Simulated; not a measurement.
# Cl, r2SCAN: a self-consistent calculation at fixed positions

Program: an electronic-structure code (development build), plane waves with its own PAW datasets. The system is an isolated atom, molecule or cluster in a periodic box.

## Input

Lengths are in Å, energies in eV and positions fractional. Keys for the starting density, mixing and convergence are left out.

```yaml
crystal:
  lattice:
    - [8.879764, 0.0, 0.0]
    - [0.0, 8.692247, 0.0]
    - [0.0, 0.0, 8.788857]
  atoms:
    - { symbol: Cl, position: [0.5, 0.5, 0.5], spin: 1.0 }
kpoints:
  mp_grid: { grid: [1, 1, 1], shift: [0.0, 0.0, 0.0] }
magnetization:
  spin_polarized: true
scf:
  occupations: { method: gaussian, width: 0.0223 }
hamiltonian:
  pseudopotentials: { kind: paw }
  xc: r2scan
basis:
  ecutwfc: 500
```

## Result

- Free energy: -1082.2198 eV per cell, -1082.2198 eV per atom (its zero depends on the PAW datasets)
- Energy extrapolated to zero smearing: -1082.2198 eV per cell
- Valence electrons: 7
- k-points at the start of the run: 1 (the crystal's symmetry wasn't imposed)
- Spin: collinear
- Total spin moment of the cell: about 1.0 μB

Electrons near each atom are the smooth valence density's integral over a sphere (radii in Å: Cl 1.28). The spheres may overlap, only waves up to 11 Å⁻¹ are summed, and the values aren't ionic charges. The spin moments are the program's own, from other spheres that don't overlap.

| Atom | Electrons | Spin moment, μB |
|---|---|---|
| Cl 1 | 5.83 | 1.00 |

Long-wave Fourier components of the smooth valence density, as its integral over the cell times exp(-iG·r), in electrons:

| h k l | d, Å | Re | Im |
|---|---|---|---|
| 1 0 0 | 8.880 | -6.42 | 0.00 |
| 0 0 1 | 8.789 | -6.40 | 0.00 |
| 0 1 0 | 8.692 | -6.42 | 0.00 |
| 1 0 1 | 6.247 | 5.93 | 0.00 |
| 1 0 -1 | 6.247 | 5.83 | 0.00 |
| 1 1 0 | 6.212 | 5.82 | 0.00 |
| 1 -1 0 | 6.212 | 5.96 | 0.00 |
| 0 1 1 | 6.180 | 5.81 | 0.00 |
| 0 1 -1 | 6.180 | 5.94 | 0.00 |
| 1 1 1 | 5.073 | -5.32 | 0.00 |
| 1 1 -1 | 5.073 | -5.35 | 0.00 |
| 1 -1 1 | 5.073 | -5.57 | 0.00 |
| 1 -1 -1 | 5.073 | -5.36 | 0.00 |
| 2 0 0 | 4.440 | 4.98 | 0.00 |

This state isn't known to be the ground state.
